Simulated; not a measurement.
# S4Yb2Na2, r2SCAN +U: a self-consistent calculation at fixed positions

Program: an electronic-structure code (development build), plane waves with its own PAW datasets. The cell matches entry 1537918 of the Crystallography Open Database, at 0.989 times its volume per atom.

## Input

Lengths are in Å, energies in eV and positions fractional. Keys for the starting density, mixing and convergence are left out.

```yaml
crystal:
  lattice:
    - [3.89567619, 2.24917014, 13.28449492]
    - [-1.94783809, 1.12458507, 6.64224746]
    - [0.0, -2.24917014, 6.64224746]
  atoms:
    - { symbol: S, position: [0.13, 0.26, 0.26] }
    - { symbol: S, position: [0.63, 0.26, 0.26] }
    - { symbol: S, position: [0.37, 0.74, 0.74] }
    - { symbol: S, position: [0.87, 0.74, 0.74] }
    - { symbol: Yb, position: [0.0, 0.0, 0.0] }
    - { symbol: Yb, position: [0.5, 0.0, 0.0] }
    - { symbol: Na, position: [0.25, 0.5, 0.5] }
    - { symbol: Na, position: [0.75, 0.5, 0.5] }
  symmetry: { detect: false, time_reversal: true }
kpoints:
  mp_grid: { grid: [3, 5, 5], shift: [0.5, 0.0, 0.0] }
magnetization:
  spin_polarized: true
scf:
  occupations: { method: fermi_dirac, width: 0.149 }
  lower_state_search: "off"
hamiltonian:
  pseudopotentials: { kind: paw }
  xc: r2scan
  hubbard:
    projectors: all-electron-ortho-atomic
    sites: [{ species: Yb, l: f, u_eff: 3.9 }]
basis:
  ecutwfc: 500
```

## Result

- Free energy: -34226.8266 eV per cell, -4278.3533 eV per atom (its zero depends on the PAW datasets)
- Energy extrapolated to zero smearing: -34226.8009 eV per cell
- Valence electrons: 90
- k-points at the start of the run: 38
- Spin: collinear
- Total spin moment of the cell: about 0.0 μB

Electrons near each atom are the smooth valence density's integral over a sphere (radii in Å: S 1.32, Yb 1.40, Na 1.40). The spheres may overlap, only waves up to 11 Å⁻¹ are summed, and the values aren't ionic charges. The spin moments are the program's own, from other spheres that don't overlap.

| Atom | Electrons | Spin moment, μB |
|---|---|---|
| S 1 | 5.46 | -0.01 |
| S 2 | 5.46 | 0.01 |
| S 3 | 5.46 | 0.01 |
| S 4 | 5.46 | -0.01 |
| Yb 5 | 21.91 | -0.93 |
| Yb 6 | 21.91 | 0.93 |
| Na 7 | 8.24 | 0.00 |
| Na 8 | 8.24 | 0.00 |

Long-wave Fourier components of the smooth valence density, as the integral over the cell of the density times exp(-iG·r), in electrons:

| h k l | d, Å | Re | Im |
|---|---|---|---|
| 2 1 1 | 6.642 | 30.7 | 0.00 |
| 0 0 1 | 3.326 | 19.7 | 0.00 |
| 2 0 0 | 3.326 | 19.7 | 0.00 |
| 0 1 0 | 3.326 | 19.7 | 0.00 |
| 4 2 2 | 3.321 | 36.4 | 0.00 |
| 2 1 0 | 3.196 | 35.4 | 0.00 |
| 0 1 1 | 3.196 | 35.4 | 0.00 |
| 2 0 1 | 3.196 | 35.4 | 0.00 |
| 2 1 2 | 2.793 | 53.1 | 0.00 |
| 4 1 1 | 2.793 | 53.1 | 0.00 |
| 2 2 1 | 2.793 | 53.1 | 0.00 |
| 4 2 1 | 2.575 | 14.4 | 0.00 |
| 2 2 2 | 2.575 | 14.4 | 0.00 |
| 4 1 2 | 2.575 | 14.4 | 0.00 |

This state isn't known to be the ground state.
